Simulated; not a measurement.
# B4Yb4Mg4, PBE: a self-consistent calculation at fixed positions

Program: an electronic-structure code (development build), plane waves with its own PAW datasets. The cell is a known structure type with other elements put in, then strained and with its atoms displaced. It was generated, and needn't be a real material.

## Input

Lengths are in Å, energies in eV and positions fractional. Keys for the starting density, mixing and convergence are left out.

```yaml
crystal:
  lattice:
    - [6.337142, 0.100409, 0.151443]
    - [0.062328, 3.971275, 0.05039]
    - [0.168603, 0.090375, 7.185936]
  atoms:
    - { symbol: B, position: [0.20076, 0.241664, 0.136284] }
    - { symbol: B, position: [0.281232, 0.773668, 0.626283] }
    - { symbol: B, position: [0.687467, 0.309644, 0.400078] }
    - { symbol: B, position: [0.781758, 0.774474, 0.894872] }
    - { symbol: Yb, position: [0.98184, 0.237355, 0.682285] }
    - { symbol: Yb, position: [0.455856, 0.695821, 0.21567] }
    - { symbol: Yb, position: [0.475529, 0.283618, 0.787536] }
    - { symbol: Yb, position: [0.016061, 0.785494, 0.306355] }
    - { symbol: Mg, position: [0.310362, 0.245411, 0.466426] }
    - { symbol: Mg, position: [0.12894, 0.720528, 0.971342] }
    - { symbol: Mg, position: [0.837961, 0.223244, 0.051516] }
    - { symbol: Mg, position: [0.622746, 0.791223, 0.598749] }
kpoints:
  mp_grid: { grid: [3, 5, 3], shift: [0.0, 0.0, 0.0] }
magnetization:
  spin_polarized: false
scf:
  occupations: { method: fermi_dirac }
  lower_state_search: "off"
hamiltonian:
  pseudopotentials: { kind: paw }
  xc: pbe
basis:
  ecutwfc: 420
```

## Result

- Free energy: -63492.6378 eV per cell, -5291.0531 eV per atom (its zero depends on the PAW datasets)
- Energy extrapolated to zero smearing: -63492.3934 eV per cell
- Valence electrons: 148
- k-points at the start of the run: 23
- Spin: not polarised

Electrons near each atom are the smooth valence density's integral over a sphere (radii in Å: B 1.15, Yb 1.40, Mg 1.40). The spheres may overlap, only waves up to 11 Å⁻¹ are summed, and the values aren't ionic charges.

| Atom | Electrons |
|---|---|
| B 1 | 2.76 |
| B 2 | 2.79 |
| B 3 | 2.56 |
| B 4 | 2.67 |
| Yb 5 | 22.29 |
| Yb 6 | 22.28 |
| Yb 7 | 22.33 |
| Yb 8 | 22.34 |
| Mg 9 | 9.71 |
| Mg 10 | 9.57 |
| Mg 11 | 9.45 |
| Mg 12 | 9.60 |

Long-wave Fourier components of the smooth valence density, as its integral over the cell times exp(-iG·r), in electrons:

| h k l | d, Å | Re | Im |
|---|---|---|---|
| 0 0 1 | 7.178 | -5.78 | 1.42 |
| 1 0 0 | 6.330 | 1.77 | -10.0 |
| 1 0 1 | 4.862 | -12.5 | -2.56 |
| 1 0 -1 | 4.641 | 4.12 | 6.10 |
| 0 1 0 | 3.969 | -2.45 | -1.22 |
| 0 0 2 | 3.589 | -34.7 | -7.53 |
| 0 1 1 | 3.509 | 46.2 | 3.81 |
| 0 1 -1 | 3.438 | -56.6 | 1.94 |
| 1 1 0 | 3.410 | 18.2 | 4.07 |
| 1 -1 0 | 3.317 | 7.88 | 4.88 |
| 1 0 2 | 3.187 | 18.1 | 3.51 |
| 2 0 0 | 3.165 | 49.5 | 10.7 |
| 1 1 1 | 3.136 | 17.7 | -7.32 |
| 1 0 -2 | 3.061 | 0.24 | 2.60 |

This state isn't known to be the ground state.
